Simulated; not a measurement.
# S4Ge2, r2SCAN: a self-consistent calculation at fixed positions

Program: an electronic-structure code (development build), plane waves with its own PAW datasets. The cell matches entry 1528803 of the Crystallography Open Database, at 0.990 times its volume per atom.

## Input

Lengths are in Å, energies in eV and positions fractional. Keys for the starting density, mixing and convergence are left out.

```yaml
crystal:
  lattice:
    - [-2.73052741, 2.73052741, 4.55569564]
    - [2.73052741, -2.73052741, 4.55569564]
    - [2.73052741, 2.73052741, -4.55569564]
  atoms:
    - { symbol: S, position: [0.375, 0.3637, 0.4887] }
    - { symbol: S, position: [0.6363, 0.125, 0.0113] }
    - { symbol: S, position: [0.875, 0.8863, 0.5113] }
    - { symbol: S, position: [0.1137, 0.625, 0.9887] }
    - { symbol: Ge, position: [0.0, 0.0, 0.0] }
    - { symbol: Ge, position: [0.75, 0.25, 0.5] }
kpoints:
  mp_grid: { grid: [4, 4, 5], shift: [0.5, 0.5, 0.0] }
magnetization:
  spin_polarized: false
scf:
  occupations: { method: fermi_dirac }
  lower_state_search: "off"
hamiltonian:
  pseudopotentials: { kind: paw }
  xc: r2scan
basis:
  ecutwfc: 500
```

## Result

- Free energy: -12231.3851 eV per cell, -2038.5642 eV per atom (its zero depends on the PAW datasets)
- Energy extrapolated to zero smearing: -12231.3851 eV per cell
- Valence electrons: 52
- k-points at the start of the run: 26
- Spin: not polarised

Electrons near each atom are the smooth valence density's integral over a sphere (radii in Å: S 1.32, Ge 1.40). The spheres may overlap, only waves up to 11 Å⁻¹ are summed, and the values aren't ionic charges.

| Atom | Electrons |
|---|---|
| S 1 | 5.41 |
| S 2 | 5.41 |
| S 3 | 5.41 |
| S 4 | 5.41 |
| Ge 5 | 13.45 |
| Ge 6 | 13.45 |

Long-wave Fourier components of the smooth valence density, as the integral over the cell of the density times exp(-iG·r), in electrons:

| h k l | d, Å | Re | Im |
|---|---|---|---|
| 0 1 0 | 4.684 | 11.9 | -11.9 |
| 0 1 -1 | 4.684 | 11.9 | 11.9 |
| 1 0 0 | 4.684 | 11.9 | 11.9 |
| 1 0 -1 | 4.684 | 11.9 | -11.9 |
| 0 2 -1 | 2.946 | 19.0 | -10.2 |
| 1 1 0 | 2.946 | 19.0 | 10.2 |
| 1 1 -2 | 2.946 | 19.0 | 10.2 |
| 2 0 -1 | 2.946 | 19.0 | -10.2 |
| 1 -1 1 | 2.731 | 9.48 | 0.00 |
| 1 -1 -1 | 2.731 | 9.48 | 0.00 |
| 2 1 -2 | 2.654 | 8.54 | 8.54 |
| 1 2 -2 | 2.654 | 8.54 | -8.54 |
| 1 2 -1 | 2.654 | 8.54 | 8.54 |
| 2 1 -1 | 2.654 | 8.54 | -8.54 |

This state isn't known to be the ground state.
